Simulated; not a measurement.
# Rh2TbSi2, r2SCAN: a self-consistent calculation at fixed positions

Program: an electronic-structure code (development build), plane waves with its own PAW datasets. The cell matches entry 1537997 of the Crystallography Open Database, at 1.005 times its volume per atom.

## Input

Lengths are in Å, energies in eV and positions fractional. Keys for the starting density, mixing and convergence are left out.

```yaml
crystal:
  lattice:
    - [-2.02174437, 2.02174437, 4.9829964]
    - [2.02174437, -2.02174437, 4.9829964]
    - [2.02174437, 2.02174437, -4.9829964]
  atoms:
    - { symbol: Rh, position: [0.75, 0.25, 0.5] }
    - { symbol: Rh, position: [0.25, 0.75, 0.5] }
    - { symbol: Tb, position: [0.0, 0.0, 0.0] }
    - { symbol: Si, position: [0.377, 0.377, 0.0] }
    - { symbol: Si, position: [0.623, 0.623, 0.0] }
kpoints:
  mp_grid: { grid: [5, 5, 6], shift: [0.5, 0.5, 0.0] }
magnetization:
  spin_polarized: true
scf:
  occupations: { method: fermi_dirac, width: 0.1431 }
hamiltonian:
  pseudopotentials: { kind: paw }
  xc: r2scan
basis:
  ecutwfc: 500
```

## Result

- Free energy: -24071.5780 eV per cell, -4814.3156 eV per atom (its zero depends on the PAW datasets)
- Energy extrapolated to zero smearing: -24071.4873 eV per cell
- Valence electrons: 61
- k-points at the start of the run: 76 (the crystal's symmetry wasn't imposed)
- Spin: collinear
- Total spin moment of the cell: about 6.1 μB

Electrons near each atom are the smooth valence density's integral over a sphere (radii in Å: Rh 1.40, Tb 1.40, Si 1.40). The spheres may overlap, only waves up to 11 Å⁻¹ are summed, and the values aren't ionic charges. The spin moments are the program's own, from other spheres that don't overlap.

| Atom | Electrons | Spin moment, μB |
|---|---|---|
| Rh 1 | 16.63 | 0.01 |
| Rh 2 | 16.63 | 0.01 |
| Tb 3 | 16.70 | 6.01 |
| Si 4 | 3.93 | -0.01 |
| Si 5 | 3.93 | -0.01 |

Long-wave Fourier components of the smooth valence density, as its integral over the cell times exp(-iG·r), in electrons:

| h k l | d, Å | Re | Im |
|---|---|---|---|
| 1 1 -1 | 4.983 | -13.0 | 0.00 |
| 0 1 0 | 3.747 | 10.8 | 0.00 |
| 0 1 -1 | 3.747 | 10.8 | 0.00 |
| 1 0 0 | 3.747 | 10.8 | 0.00 |
| 1 0 -1 | 3.747 | 10.8 | 0.00 |
| 0 0 1 | 2.859 | -7.73 | 0.00 |
| 1 -1 0 | 2.859 | -7.73 | 0.00 |
| 1 2 -2 | 2.567 | 10.9 | 0.00 |
| 1 2 -1 | 2.567 | 10.9 | 0.00 |
| 2 1 -1 | 2.567 | 10.9 | 0.00 |
| 2 1 -2 | 2.567 | 10.9 | 0.00 |
| 2 2 -2 | 2.491 | 26.4 | 0.00 |
| 0 2 -1 | 2.480 | 27.5 | 0.00 |
| 1 1 0 | 2.480 | 27.5 | 0.00 |

This state isn't known to be the ground state. An open f shell has many self-consistent states, and a run often ends in a higher one.
